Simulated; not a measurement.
# DyGe6Mn6, PBE: a self-consistent calculation at fixed positions

Program: an electronic-structure code (development build), plane waves with its own PAW datasets. The cell matches entry 1006149 of the Crystallography Open Database, at 1.047 times its volume per atom.

## Input

Lengths are in Å, energies in eV and positions fractional. Keys for the starting density, mixing and convergence are left out.

```yaml
crystal:
  lattice:
    - [2.653473, 4.595947, 0.0]
    - [-2.653473, 4.595947, 0.0]
    - [0.0, 0.0, 8.291696]
  atoms:
    - { symbol: Dy, position: [0.0, 0.0, 0.0] }
    - { symbol: Ge, position: [0.3333, 0.3334, 0.5] }
    - { symbol: Ge, position: [0.6666, 0.6667, 0.5] }
    - { symbol: Ge, position: [0.3333, 0.3334, 0.0] }
    - { symbol: Ge, position: [0.6666, 0.6667, 0.0] }
    - { symbol: Ge, position: [0.0, 0.0, 0.3454] }
    - { symbol: Ge, position: [0.0, 0.0, 0.6546] }
    - { symbol: Mn, position: [0.5, 0.5, 0.2501] }
    - { symbol: Mn, position: [0.5, 0.0, 0.2501] }
    - { symbol: Mn, position: [0.0, 0.5, 0.2501] }
    - { symbol: Mn, position: [0.0, 0.5, 0.7499] }
    - { symbol: Mn, position: [0.5, 0.0, 0.7499] }
    - { symbol: Mn, position: [0.5, 0.5, 0.7499] }
kpoints:
  mp_grid: { grid: [4, 4, 2], shift: [0.0, 0.0, 0.0] }
magnetization:
  spin_polarized: false
scf:
  occupations: { method: fermi_dirac }
  lower_state_search: "off"
hamiltonian:
  pseudopotentials: { kind: paw }
  xc: pbe
basis:
  ecutwfc: 420
```

## Result

- Free energy: -59766.1826 eV per cell, -4597.3987 eV per atom (its zero depends on the PAW datasets)
- Energy extrapolated to zero smearing: -59765.4782 eV per cell
- Valence electrons: 194
- k-points at the start of the run: 14
- Spin: not polarised

Electrons near each atom are the smooth valence density's integral over a sphere (radii in Å: Dy 1.40, Ge 1.40, Mn 1.40). The spheres may overlap, only waves up to 11 Å⁻¹ are summed, and the values aren't ionic charges.

| Atom | Electrons |
|---|---|
| Dy 1 | 17.97 |
| Ge 2 | 13.02 |
| Ge 3 | 13.02 |
| Ge 4 | 13.14 |
| Ge 5 | 13.14 |
| Ge 6 | 12.93 |
| Ge 7 | 12.93 |
| Mn 8 | 14.65 |
| Mn 9 | 14.65 |
| Mn 10 | 14.65 |
| Mn 11 | 14.65 |
| Mn 12 | 14.65 |
| Mn 13 | 14.65 |

Long-wave Fourier components of the smooth valence density, as its integral over the cell times exp(-iG·r), in electrons:

| h k l | d, Å | Re | Im |
|---|---|---|---|
| 0 0 1 | 8.292 | 3.66 | 0.00 |
| 0 1 0 | 4.596 | -9.32 | 0.01 |
| 1 0 0 | 4.596 | -9.32 | -0.01 |
| 1 1 0 | 4.596 | -9.31 | 0.00 |
| 0 0 2 | 4.146 | -21.3 | 0.00 |
| 0 1 1 | 4.020 | 2.51 | 0.00 |
| 0 1 -1 | 4.020 | 2.51 | 0.00 |
| 1 0 1 | 4.020 | 2.51 | 0.00 |
| 1 0 -1 | 4.020 | 2.51 | 0.00 |
| 1 1 1 | 4.020 | 2.51 | 0.00 |
| 1 1 -1 | 4.020 | 2.51 | 0.00 |
| 0 1 2 | 3.078 | 7.34 | 0.01 |
| 0 1 -2 | 3.078 | 7.34 | 0.01 |
| 1 0 2 | 3.078 | 7.34 | -0.01 |

This state isn't known to be the ground state.
